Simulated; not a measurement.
# ClLuO4Bi2, PBEsol with spin-orbit coupling: a self-consistent calculation at fixed positions

Program: an electronic-structure code (development build), plane waves with its own PAW datasets. The cell is strained, with displaced atoms. It was generated, and needn't be a real material.

## Input

Lengths are in Å, energies in eV and positions fractional. Keys for the starting density, mixing and convergence are left out.

```yaml
crystal:
  lattice:
    - [3.746301, -0.025079, 0.023296]
    - [-0.025079, 3.854505, -0.071981]
    - [0.053964, -0.166736, 8.727624]
  atoms:
    - { symbol: Cl, position: [0.004197, 0.995528, 0.505627] }
    - { symbol: Lu, position: [0.001327, 0.008638, 0.001788] }
    - { symbol: O, position: [0.514764, 0.011015, 0.846938] }
    - { symbol: O, position: [0.00841, 0.505181, 0.851352] }
    - { symbol: O, position: [0.504657, 0.978996, 0.14302] }
    - { symbol: O, position: [0.99976, 0.487066, 0.150567] }
    - { symbol: Bi, position: [0.489933, 0.503265, 0.715725] }
    - { symbol: Bi, position: [0.504583, 0.501708, 0.277328] }
kpoints:
  mp_grid: { grid: [5, 5, 2], shift: [0.5, 0.0, 0.0] }
magnetization:
  noncollinear: true
  spin_orbit: true
scf:
  occupations: { method: fermi_dirac }
hamiltonian:
  pseudopotentials: { kind: paw_fr }
  xc: pbesol
basis:
  ecutwfc: 420
```

## Result

- Free energy: -42503.5125 eV per cell, -5312.9391 eV per atom (its zero depends on the PAW datasets)
- Energy extrapolated to zero smearing: -42503.5124 eV per cell
- Valence electrons: 86
- k-points at the start of the run: 26
- Spin: spinor wavefunctions, with every site's spin moment under 0.01 μB

Electrons near each atom are the smooth valence density's integral over a sphere (radii in Å: Cl 1.28, Lu 1.40, O 0.95, Bi 1.40). The spheres may overlap, only waves up to 11 Å⁻¹ are summed, and the values aren't ionic charges.

| Atom | Electrons |
|---|---|
| Cl 1 | 6.17 |
| Lu 2 | 23.11 |
| O 3 | 5.68 |
| O 4 | 5.69 |
| O 5 | 5.70 |
| O 6 | 5.72 |
| Bi 7 | 12.82 |
| Bi 8 | 12.83 |

Long-wave Fourier components of the smooth valence density, as its integral over the cell times exp(-iG·r), in electrons:

| h k l | d, Å | Re | Im |
|---|---|---|---|
| 0 0 1 | 8.723 | 25.7 | 0.06 |
| 0 0 2 | 4.361 | -0.35 | -1.80 |
| 0 1 0 | 3.852 | 4.63 | -0.55 |
| 1 0 0 | 3.746 | 4.75 | -0.25 |
| 0 1 -1 | 3.574 | 18.0 | -1.38 |
| 0 1 1 | 3.476 | 18.3 | -0.85 |
| 1 0 1 | 3.457 | 18.6 | 0.04 |
| 1 0 -1 | 3.427 | 17.1 | 0.41 |
| 0 1 -2 | 2.943 | 34.4 | -0.81 |
| 0 0 3 | 2.908 | 5.32 | -0.29 |
| 1 0 2 | 2.859 | 33.3 | 0.08 |
| 0 1 2 | 2.835 | 34.1 | -1.14 |
| 1 0 -2 | 2.825 | 33.5 | -0.31 |
| 1 -1 0 | 2.703 | 16.4 | 2.23 |

This state isn't known to be the ground state.
